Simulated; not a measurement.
# PtBr2, BLYP: a self-consistent calculation at fixed positions

Program: an electronic-structure code (development build), plane waves with its own PAW datasets. The system is an isolated atom, molecule or cluster in a periodic box.

## Input

Lengths are in Å, energies in eV and positions fractional. Keys for the starting density, mixing and convergence are left out.

```yaml
crystal:
  lattice:
    - [11.648986, 0.0, 0.0]
    - [0.0, 14.158282, 0.0]
    - [0.0, 0.0, 11.909866]
  atoms:
    - { symbol: Pt, position: [0.497038361, 0.496013273, 0.500601862] }
    - { symbol: Br, position: [0.434312707, 0.357338732, 0.575200705] }
    - { symbol: Br, position: [0.565687293, 0.642661268, 0.424799295] }
kpoints:
  mp_grid: { grid: [1, 1, 1], shift: [0.0, 0.0, 0.0] }
magnetization:
  spin_polarized: false
scf:
  occupations: { method: fermi_dirac }
  lower_state_search: "off"
hamiltonian:
  pseudopotentials: { kind: paw }
  xc: blyp
basis:
  ecutwfc: 420
```

## Result

- Free energy: -18137.9746 eV per cell, -6045.9915 eV per atom (its zero depends on the PAW datasets)
- Energy extrapolated to zero smearing: -18137.8204 eV per cell
- Valence electrons: 32
- k-points at the start of the run: 1
- Spin: not polarised

Electrons near each atom are the smooth valence density's integral over a sphere (radii in Å: Pt 1.40, Br 1.40). The spheres may overlap, only waves up to 11 Å⁻¹ are summed, and the values aren't ionic charges.

| Atom | Electrons |
|---|---|
| Pt 1 | 16.77 |
| Br 2 | 6.08 |
| Br 3 | 5.98 |

Long-wave Fourier components of the smooth valence density, as its integral over the cell times exp(-iG·r), in electrons:

| h k l | d, Å | Re | Im |
|---|---|---|---|
| 0 1 0 | 14.158 | -25.9 | -0.41 |
| 0 0 1 | 11.910 | -29.1 | 0.05 |
| 1 0 0 | 11.649 | -29.3 | -0.31 |
| 0 1 1 | 9.114 | 28.4 | 0.35 |
| 0 1 -1 | 9.114 | 19.5 | 0.46 |
| 1 1 0 | 8.996 | 20.2 | 0.71 |
| 1 -1 0 | 8.996 | 28.0 | -0.09 |
| 1 0 1 | 8.328 | 29.0 | 0.25 |
| 1 0 -1 | 8.328 | 24.6 | 0.35 |
| 1 1 1 | 7.178 | -24.2 | -0.63 |
| 1 1 -1 | 7.178 | -13.9 | -0.75 |
| 1 -1 1 | 7.178 | -23.2 | 0.15 |
| 1 -1 -1 | 7.178 | -28.1 | 0.04 |
| 0 2 0 | 7.079 | 13.7 | 0.79 |

This state isn't known to be the ground state.
